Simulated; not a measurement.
# P3Ag3Ca3, PBE: a self-consistent calculation at fixed positions

Program: an electronic-structure code (development build), plane waves with its own PAW datasets. The cell is strained, with displaced atoms. It was generated, and needn't be a real material.

## Input

Lengths are in Å, energies in eV and positions fractional. Keys for the starting density, mixing and convergence are left out.

```yaml
crystal:
  lattice:
    - [6.855349, -0.012148, 0.051564]
    - [-3.438195, 6.086918, 0.188282]
    - [0.03055, 0.146448, 4.240678]
  atoms:
    - { symbol: P, position: [0.309185, 0.688235, 0.965077] }
    - { symbol: P, position: [0.656341, 0.311183, 0.993098] }
    - { symbol: Ag, position: [0.241082, 0.00584, 0.009846] }
    - { symbol: Ag, position: [0.772857, 0.758883, 0.96959] }
    - { symbol: Ag, position: [0.970715, 0.222232, 0.99596] }
    - { symbol: Ca, position: [0.605913, 0.998696, 0.502402] }
    - { symbol: Ca, position: [0.382469, 0.443777, 0.432582] }
    - { symbol: Ca, position: [0.965786, 0.527407, 0.503065] }
    - { symbol: P, position: [0.025937, 0.018012, 0.513139] }
kpoints:
  mp_grid: { grid: [3, 3, 4], shift: [0.5, 0.5, 0.0] }
magnetization:
  spin_polarized: false
scf:
  occupations: { method: gaussian, width: 0.1523 }
  lower_state_search: "off"
hamiltonian:
  pseudopotentials: { kind: paw }
  xc: pbe
basis:
  ecutwfc: 420
```

## Result

- Free energy: -30494.8744 eV per cell, -3388.3194 eV per atom (its zero depends on the PAW datasets)
- Energy extrapolated to zero smearing: -30494.8744 eV per cell
- Valence electrons: 102
- k-points at the start of the run: 19
- Spin: not polarised

Electrons near each atom are the smooth valence density's integral over a sphere (radii in Å: P 1.39, Ag 1.40, Ca 1.40). The spheres may overlap, only waves up to 11 Å⁻¹ are summed, and the values aren't ionic charges.

| Atom | Electrons |
|---|---|
| P 1 | 4.54 |
| P 2 | 4.58 |
| Ag 3 | 18.22 |
| Ag 4 | 18.10 |
| Ag 5 | 18.23 |
| Ca 6 | 8.58 |
| Ca 7 | 8.54 |
| Ca 8 | 8.57 |
| P 9 | 4.60 |

Long-wave Fourier components of the smooth valence density, as the integral over the cell of the density times exp(-iG·r), in electrons:

| h k l | d, Å | Re | Im |
|---|---|---|---|
| 0 1 0 | 6.070 | 14.1 | -2.24 |
| 1 -1 0 | 5.980 | 10.6 | 3.02 |
| 1 0 0 | 5.958 | 15.7 | 3.23 |
| 0 0 1 | 4.232 | 27.8 | 0.73 |
| 0 1 1 | 3.591 | 14.5 | 2.34 |
| 1 0 1 | 3.530 | 9.92 | 3.65 |
| 1 -2 0 | 3.491 | -11.1 | -17.6 |
| 1 -1 -1 | 3.490 | 15.0 | -4.77 |
| 1 1 0 | 3.478 | -9.77 | -15.1 |
| 2 -1 0 | 3.427 | -12.7 | 10.1 |
| 1 -1 1 | 3.421 | 14.4 | -5.28 |
| 1 0 -1 | 3.376 | 19.6 | -1.49 |
| 0 1 -1 | 3.364 | 21.3 | -1.12 |
| 0 2 0 | 3.035 | 2.48 | -2.47 |

This state isn't known to be the ground state.
